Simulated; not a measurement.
# FeLa6Bi2, r2SCAN: a self-consistent calculation at fixed positions

Program: an electronic-structure code (development build), plane waves with its own PAW datasets. The cell is a known structure type with other elements put in, at an estimated volume. It was generated, and needn't be a real material.

## Input

Lengths are in Å, energies in eV and positions fractional. Keys for the starting density, mixing and convergence are left out.

```yaml
crystal:
  lattice:
    - [8.574562, 0.0, 0.0]
    - [-4.287281, 7.425792, 0.0]
    - [0.0, 0.0, 4.343136]
  atoms:
    - { symbol: Fe, position: [0.0, 0.0, 0.5] }
    - { symbol: La, position: [0.235, 0.0, 0.0] }
    - { symbol: La, position: [0.765, 0.765, 0.0] }
    - { symbol: La, position: [0.0, 0.235, 0.0] }
    - { symbol: La, position: [0.601, 0.0, 0.5] }
    - { symbol: La, position: [0.399, 0.399, 0.5] }
    - { symbol: La, position: [0.0, 0.601, 0.5] }
    - { symbol: Bi, position: [0.3333, 0.6667, 0.0] }
    - { symbol: Bi, position: [0.6667, 0.3333, 0.0] }
kpoints:
  mp_grid: { grid: [3, 3, 4], shift: [0.0, 0.0, 0.5] }
magnetization:
  spin_polarized: false
scf:
  occupations: { method: cold, width: 0.1071 }
  lower_state_search: "off"
hamiltonian:
  pseudopotentials: { kind: paw }
  xc: r2scan
basis:
  ecutwfc: 500
```

## Result

- Free energy: -66899.9246 eV per cell, -7433.3250 eV per atom (its zero depends on the PAW datasets)
- Energy extrapolated to zero smearing: -66899.9216 eV per cell
- Valence electrons: 112
- k-points at the start of the run: 8
- Spin: not polarised

Electrons near each atom are the smooth valence density's integral over a sphere (radii in Å: Fe 1.40, La 1.40, Bi 1.40). The spheres may overlap, only waves up to 11 Å⁻¹ are summed, and the values aren't ionic charges.

| Atom | Electrons |
|---|---|
| Fe 1 | 15.59 |
| La 2 | 8.32 |
| La 3 | 8.32 |
| La 4 | 8.32 |
| La 5 | 8.21 |
| La 6 | 8.21 |
| La 7 | 8.21 |
| Bi 8 | 13.08 |
| Bi 9 | 13.08 |

Long-wave Fourier components of the smooth valence density, as its integral over the cell times exp(-iG·r), in electrons:

| h k l | d, Å | Re | Im |
|---|---|---|---|
| 0 1 0 | 7.426 | 7.10 | 0.00 |
| 1 0 0 | 7.426 | 7.10 | 0.00 |
| 1 -1 0 | 7.426 | 7.09 | 0.00 |
| 0 0 1 | 4.343 | 8.17 | 0.00 |
| 1 1 0 | 4.287 | 21.7 | 2.14 |
| 1 -2 0 | 4.287 | 21.7 | 2.14 |
| 2 -1 0 | 4.287 | 21.7 | -2.14 |
| 0 1 1 | 3.749 | -12.8 | 0.00 |
| 0 1 -1 | 3.749 | -12.8 | 0.00 |
| 1 0 1 | 3.749 | -12.8 | 0.00 |
| 1 0 -1 | 3.749 | -12.8 | 0.00 |
| 1 -1 1 | 3.749 | -12.8 | 0.00 |
| 1 -1 -1 | 3.749 | -12.8 | 0.00 |
| 0 2 0 | 3.713 | 6.42 | 0.00 |

This state isn't known to be the ground state.
